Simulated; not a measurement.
# BiTe3V, HSE06: a self-consistent calculation at fixed positions

Program: an electronic-structure code (development build), plane waves with its own PAW datasets. The cell is a known structure type with other elements put in, at an estimated volume. It was generated, and needn't be a real material.

## Input

Lengths are in Å, energies in eV and positions fractional. Keys for the starting density, mixing and convergence are left out.

```yaml
crystal:
  lattice:
    - [4.877765, 0.0, 0.0]
    - [0.0, 4.877765, 0.0]
    - [0.0, 0.0, 4.877765]
  atoms:
    - { symbol: Bi, position: [0.0, 0.0, 0.0] }
    - { symbol: Te, position: [0.5, 0.5, 0.0] }
    - { symbol: Te, position: [0.0, 0.5, 0.5] }
    - { symbol: Te, position: [0.5, 0.0, 0.5] }
    - { symbol: V, position: [0.5, 0.5, 0.5] }
kpoints:
  mp_grid: { grid: [2, 2, 2], shift: [0, 0, 0] }
magnetization:
  spin_polarized: false
scf:
  occupations: { method: fermi_dirac, width: 0.0183 }
hamiltonian:
  pseudopotentials: { kind: paw }
  xc: hse06
basis:
  ecutwfc: 420
```

## Result

The hybrid ran on the mesh above. Its free energy and density were then corrected to a 4×4×4 mesh, by adding the change that a PBE run showed between the two meshes.

- Free energy: -36261.9166 eV per cell, -7252.3833 eV per atom (its zero depends on the PAW datasets)
- Valence electrons: 76
- k-points at the start of the run: 4
- Spin: not polarised

Electrons near each atom are the smooth valence density's integral over a sphere (radii in Å: Bi 1.40, Te 1.40, V 1.40). The spheres may overlap, only waves up to 11 Å⁻¹ are summed, and the values aren't ionic charges.

| Atom | Electrons |
|---|---|
| Bi 1 | 12.71 |
| Te 2 | 14.28 |
| Te 3 | 14.28 |
| Te 4 | 14.28 |
| V 5 | 13.09 |

Long-wave Fourier components of the smooth valence density, as its integral over the cell times exp(-iG·r), in electrons:

| h k l | d, Å | Re | Im |
|---|---|---|---|
| 0 0 1 | 4.878 | -12.1 | 0.00 |
| 0 1 0 | 4.878 | -12.1 | 0.00 |
| 1 0 0 | 4.878 | -12.1 | 0.00 |
| 0 1 1 | 3.449 | 7.75 | 0.00 |
| 0 1 -1 | 3.449 | 7.75 | 0.00 |
| 1 0 1 | 3.449 | 7.75 | 0.00 |
| 1 0 -1 | 3.449 | 7.75 | 0.00 |
| 1 1 0 | 3.449 | 7.75 | 0.00 |
| 1 -1 0 | 3.449 | 7.75 | 0.00 |
| 1 1 1 | 2.816 | 25.9 | 0.00 |
| 1 1 -1 | 2.816 | 25.9 | 0.00 |
| 1 -1 1 | 2.816 | 25.9 | 0.00 |
| 1 -1 -1 | 2.816 | 25.9 | 0.00 |
| 0 0 2 | 2.439 | 35.9 | 0.00 |

This state isn't known to be the ground state.
